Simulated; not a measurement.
# NdBaFe2O5, PBE: a self-consistent calculation at fixed positions

Program: an electronic-structure code (development build), plane waves with its own PAW datasets. The cell is strained, with displaced atoms. It was generated, and needn't be a real material. It carries a charge of +2 e.

## Input

Lengths are in Å, energies in eV and positions fractional. Keys for the starting density, mixing and convergence are left out.

```yaml
crystal:
  lattice:
    - [3.915237, 0.008674, 0.005852]
    - [0.008664, 3.953494, -0.01118]
    - [0.011292, -0.021598, 7.552522]
  atoms:
    - { symbol: Nd, position: [0.007911, 0.995481, 0.498683] }
    - { symbol: Ba, position: [0.997625, 0.006313, 0.001592] }
    - { symbol: Fe, position: [0.503946, 0.496513, 0.261406] }
    - { symbol: Fe, position: [0.499815, 0.499102, 0.74286] }
    - { symbol: O, position: [0.499072, 0.508514, 0.994583] }
    - { symbol: O, position: [0.50499, 0.003985, 0.299527] }
    - { symbol: O, position: [0.509952, 0.991211, 0.695215] }
    - { symbol: O, position: [0.000178, 0.501499, 0.305256] }
    - { symbol: O, position: [0.01044, 0.499571, 0.695674] }
kpoints:
  mp_grid: { grid: [5, 5, 3], shift: [0.0, 0.0, 0.0] }
magnetization:
  spin_polarized: true
scf:
  occupations: { method: fermi_dirac, width: 0.0162 }
hamiltonian:
  pseudopotentials: { kind: paw }
  xc: pbe
total_charge: 2
basis:
  ecutwfc: 420
```

## Result

- Free energy: -25110.7036 eV per cell, -2790.0782 eV per atom (its zero depends on the PAW datasets)
- Energy extrapolated to zero smearing: -25110.7021 eV per cell
- Valence electrons: 84
- k-points at the start of the run: 38
- Spin: collinear
- Total spin moment of the cell: about 2.9 μB

Electrons near each atom are the smooth valence density's integral over a sphere (radii in Å: Nd 1.40, Ba 1.40, Fe 1.40, O 0.95). The spheres may overlap, only waves up to 11 Å⁻¹ are summed, and the values aren't ionic charges. The spin moments are the program's own, from other spheres that don't overlap.

| Atom | Electrons | Spin moment, μB |
|---|---|---|
| Nd 1 | 11.36 | 2.70 |
| Ba 2 | 7.30 | 0.00 |
| Fe 3 | 15.69 | -3.19 |
| Fe 4 | 15.80 | 3.20 |
| O 5 | 5.57 | 0.06 |
| O 6 | 5.60 | -0.17 |
| O 7 | 5.60 | 0.12 |
| O 8 | 5.61 | -0.17 |
| O 9 | 5.60 | 0.13 |

Long-wave Fourier components of the smooth valence density, as the integral over the cell of the density times exp(-iG·r), in electrons:

| h k l | d, Å | Re | Im |
|---|---|---|---|
| 0 0 1 | 7.552 | -7.37 | -0.01 |
| 0 1 0 | 3.953 | -16.6 | 0.15 |
| 1 0 0 | 3.915 | -16.6 | 0.05 |
| 0 0 2 | 3.776 | -22.2 | 0.84 |
| 0 1 -1 | 3.511 | -6.13 | 0.18 |
| 0 1 1 | 3.494 | -7.17 | -0.53 |
| 1 0 1 | 3.480 | -6.46 | 0.13 |
| 1 0 -1 | 3.472 | -7.40 | 0.59 |
| 1 1 0 | 2.788 | 17.5 | 0.23 |
| 1 -1 0 | 2.776 | 17.4 | 0.19 |
| 0 1 -2 | 2.739 | 25.1 | 1.53 |
| 0 1 2 | 2.723 | 25.4 | -0.63 |
| 1 0 2 | 2.722 | 25.4 | -1.16 |
| 1 0 -2 | 2.714 | 25.6 | -0.04 |

This state isn't known to be the ground state. An open f shell has many self-consistent states, and a run often ends in a higher one.
